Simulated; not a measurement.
# WCu2S4, PBE: a self-consistent calculation at fixed positions

Program: an electronic-structure code (development build), plane waves with its own PAW datasets. The cell is strained, with displaced atoms. It was generated, and needn't be a real material.

## Input

Lengths are in Å, energies in eV and positions fractional. Keys for the starting density, mixing and convergence are left out.

```yaml
crystal:
  lattice:
    - [0.007404, 5.535539, 0.007709]
    - [5.560523, 0.007404, 0.00719]
    - [2.777315, 2.764343, -5.065806]
  atoms:
    - { symbol: W, position: [0.981649, 0.019645, 0.996273] }
    - { symbol: Cu, position: [0.006098, 0.496315, 0.023934] }
    - { symbol: Cu, position: [0.518165, 0.034526, 0.984153] }
    - { symbol: S, position: [0.312706, 0.360731, 0.791481] }
    - { symbol: S, position: [0.658697, 0.141684, 0.201582] }
    - { symbol: S, position: [0.874793, 0.895161, 0.748659] }
    - { symbol: S, position: [0.159854, 0.621004, 0.241944] }
kpoints:
  mp_grid: { grid: [4, 4, 4], shift: [0.5, 0.5, 0.5] }
magnetization:
  spin_polarized: false
scf:
  occupations: { method: fermi_dirac, width: 0.0121 }
  lower_state_search: "off"
hamiltonian:
  pseudopotentials: { kind: paw }
  xc: pbe
basis:
  ecutwfc: 420
```

## Result

- Free energy: -27244.6743 eV per cell, -3892.0963 eV per atom (its zero depends on the PAW datasets)
- Energy extrapolated to zero smearing: -27244.6743 eV per cell
- Valence electrons: 76
- k-points at the start of the run: 32
- Spin: not polarised

Electrons near each atom are the smooth valence density's integral over a sphere (radii in Å: W 1.40, Cu 1.40, S 1.32). The spheres may overlap, only waves up to 11 Å⁻¹ are summed, and the values aren't ionic charges.

| Atom | Electrons |
|---|---|
| W 1 | 13.06 |
| Cu 2 | 19.02 |
| Cu 3 | 18.96 |
| S 4 | 5.75 |
| S 5 | 5.90 |
| S 6 | 5.42 |
| S 7 | 5.28 |

Long-wave Fourier components of the smooth valence density, as its integral over the cell times exp(-iG·r), in electrons:

| h k l | d, Å | Re | Im |
|---|---|---|---|
| 0 0 1 | 5.073 | 47.3 | -0.56 |
| 0 1 0 | 4.882 | 10.3 | -6.36 |
| 0 1 1 | 4.871 | 10.9 | -1.30 |
| 1 0 0 | 4.865 | 12.1 | 1.51 |
| 1 0 1 | 4.854 | 9.67 | -0.24 |
| 1 1 1 | 3.928 | -22.0 | 5.53 |
| 1 -1 0 | 3.918 | -23.0 | 4.47 |
| 1 1 0 | 3.112 | -20.7 | 15.4 |
| 1 -1 -1 | 3.101 | -22.2 | -9.83 |
| 1 -1 1 | 3.101 | -22.0 | 13.2 |
| 1 1 2 | 3.100 | -21.0 | -4.06 |
| 0 1 -1 | 2.893 | 6.20 | -9.70 |
| 1 0 -1 | 2.890 | 6.15 | 4.40 |
| 0 1 2 | 2.886 | 7.34 | 1.63 |

This state isn't known to be the ground state.
